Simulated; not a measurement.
# As2SrRu2, r2SCAN: a self-consistent calculation at fixed positions

Program: an electronic-structure code (development build), plane waves with its own PAW datasets. The cell is a known structure type with other elements put in, then strained and with its atoms displaced. It was generated, and needn't be a real material.

## Input

Lengths are in Å, energies in eV and positions fractional. Keys for the starting density, mixing and convergence are left out.

```yaml
crystal:
  lattice:
    - [-0.000441, 4.220159, 0.004257]
    - [4.221236, -0.000441, 0.000746]
    - [2.109368, 2.103983, -5.812885]
  atoms:
    - { symbol: As, position: [0.370821, 0.386738, 0.254451] }
    - { symbol: As, position: [0.603696, 0.625506, 0.757836] }
    - { symbol: Sr, position: [0.001941, 0.992471, 0.004523] }
    - { symbol: Ru, position: [0.750023, 0.242081, 0.499542] }
    - { symbol: Ru, position: [0.23958, 0.755021, 0.491347] }
kpoints:
  mp_grid: { grid: [5, 5, 3], shift: [0.0, 0.5, 0.5] }
magnetization:
  spin_polarized: false
scf:
  occupations: { method: fermi_dirac }
  lower_state_search: "off"
hamiltonian:
  pseudopotentials: { kind: paw }
  xc: r2scan
basis:
  ecutwfc: 500
```

## Result

- Free energy: -25068.5932 eV per cell, -5013.7186 eV per atom (its zero depends on the PAW datasets)
- Energy extrapolated to zero smearing: -25068.5365 eV per cell
- Valence electrons: 72
- k-points at the start of the run: 38
- Spin: not polarised

Electrons near each atom are the smooth valence density's integral over a sphere (radii in Å: As 1.40, Sr 1.40, Ru 1.40). The spheres may overlap, only waves up to 11 Å⁻¹ are summed, and the values aren't ionic charges.

| Atom | Electrons |
|---|---|
| As 1 | 14.31 |
| As 2 | 14.20 |
| Sr 3 | 8.03 |
| Ru 4 | 15.09 |
| Ru 5 | 15.10 |

Long-wave Fourier components of the smooth valence density, as its integral over the cell times exp(-iG·r), in electrons:

| h k l | d, Å | Re | Im |
|---|---|---|---|
| 0 0 1 | 5.815 | -19.8 | -1.03 |
| 1 0 0 | 3.970 | -10.5 | -1.45 |
| 0 1 0 | 3.968 | -10.1 | 0.96 |
| 0 1 1 | 3.967 | -10.4 | 1.34 |
| 1 0 1 | 3.965 | -11.1 | -1.00 |
| 1 -1 0 | 2.985 | 5.27 | 1.66 |
| 1 1 1 | 2.984 | 5.35 | -1.28 |
| 0 0 2 | 2.908 | 3.28 | 2.36 |
| 1 0 -1 | 2.858 | 16.9 | 1.58 |
| 0 1 -1 | 2.856 | 16.1 | 0.36 |
| 0 1 2 | 2.855 | 17.9 | -1.65 |
| 1 0 2 | 2.852 | 20.0 | -0.12 |
| 1 1 0 | 2.657 | 22.7 | 0.93 |
| 1 -1 -1 | 2.657 | 21.6 | -0.14 |

This state isn't known to be the ground state.
